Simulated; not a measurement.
# Cl4Be2, PBE: a self-consistent calculation at fixed positions

Program: an electronic-structure code (development build), plane waves with its own PAW datasets. The cell matches entry 1526848 of the Crystallography Open Database, at 1.037 times its volume per atom.

## Input

Lengths are in Å, energies in eV and positions fractional. Keys for the starting density, mixing and convergence are left out.

```yaml
crystal:
  lattice:
    - [0.0, 0.0, 5.291328]
    - [5.350042, 0.0, 0.0]
    - [2.675021, 4.963847, -2.645664]
  atoms:
    - { symbol: Cl, position: [0.11171, 0.09529, 0.22342] }
    - { symbol: Cl, position: [0.88829, 0.90471, 0.77658] }
    - { symbol: Cl, position: [0.38829, 0.31871, 0.77658] }
    - { symbol: Cl, position: [0.61171, 0.68129, 0.22342] }
    - { symbol: Be, position: [0.25, 0.0, 0.0] }
    - { symbol: Be, position: [0.75, 0.0, 0.0] }
kpoints:
  mp_grid: { grid: [4, 4, 4], shift: [0.0, 0.0, 0.0] }
magnetization:
  spin_polarized: false
scf:
  occupations: { method: fermi_dirac }
  lower_state_search: "off"
hamiltonian:
  pseudopotentials: { kind: paw }
  xc: pbe
basis:
  ecutwfc: 420
```

## Result

- Free energy: -4512.0717 eV per cell, -752.0120 eV per atom (its zero depends on the PAW datasets)
- Energy extrapolated to zero smearing: -4512.0717 eV per cell
- Valence electrons: 32
- k-points at the start of the run: 18
- Spin: not polarised

Electrons near each atom are the smooth valence density's integral over a sphere (radii in Å: Cl 1.28, Be 1.31). The spheres may overlap, only waves up to 11 Å⁻¹ are summed, and the values aren't ionic charges.

| Atom | Electrons |
|---|---|
| Cl 1 | 6.30 |
| Cl 2 | 6.30 |
| Cl 3 | 6.30 |
| Cl 4 | 6.30 |
| Be 5 | 2.48 |
| Be 6 | 2.48 |

Long-wave Fourier components of the smooth valence density, as its integral over the cell times exp(-iG·r), in electrons:

| h k l | d, Å | Re | Im |
|---|---|---|---|
| 0 0 1 | 4.964 | 5.96 | 0.00 |
| 0 1 0 | 4.710 | 6.47 | 0.00 |
| 0 1 1 | 4.710 | 6.47 | 0.00 |
| 1 1 1 | 2.998 | -13.3 | 0.00 |
| 1 1 -1 | 2.998 | 13.3 | 0.00 |
| 1 -1 0 | 2.998 | 13.3 | 0.00 |
| 1 -1 -2 | 2.998 | -13.3 | 0.00 |
| 0 1 2 | 2.814 | -1.02 | 0.00 |
| 0 1 -1 | 2.814 | -1.02 | 0.00 |
| 0 2 1 | 2.675 | -9.04 | 0.00 |
| 2 0 -1 | 2.646 | 10.9 | 0.00 |
| 0 0 2 | 2.482 | -8.79 | 0.00 |
| 0 2 0 | 2.355 | -0.98 | 0.00 |
| 0 2 2 | 2.355 | -0.98 | 0.00 |

This state isn't known to be the ground state.
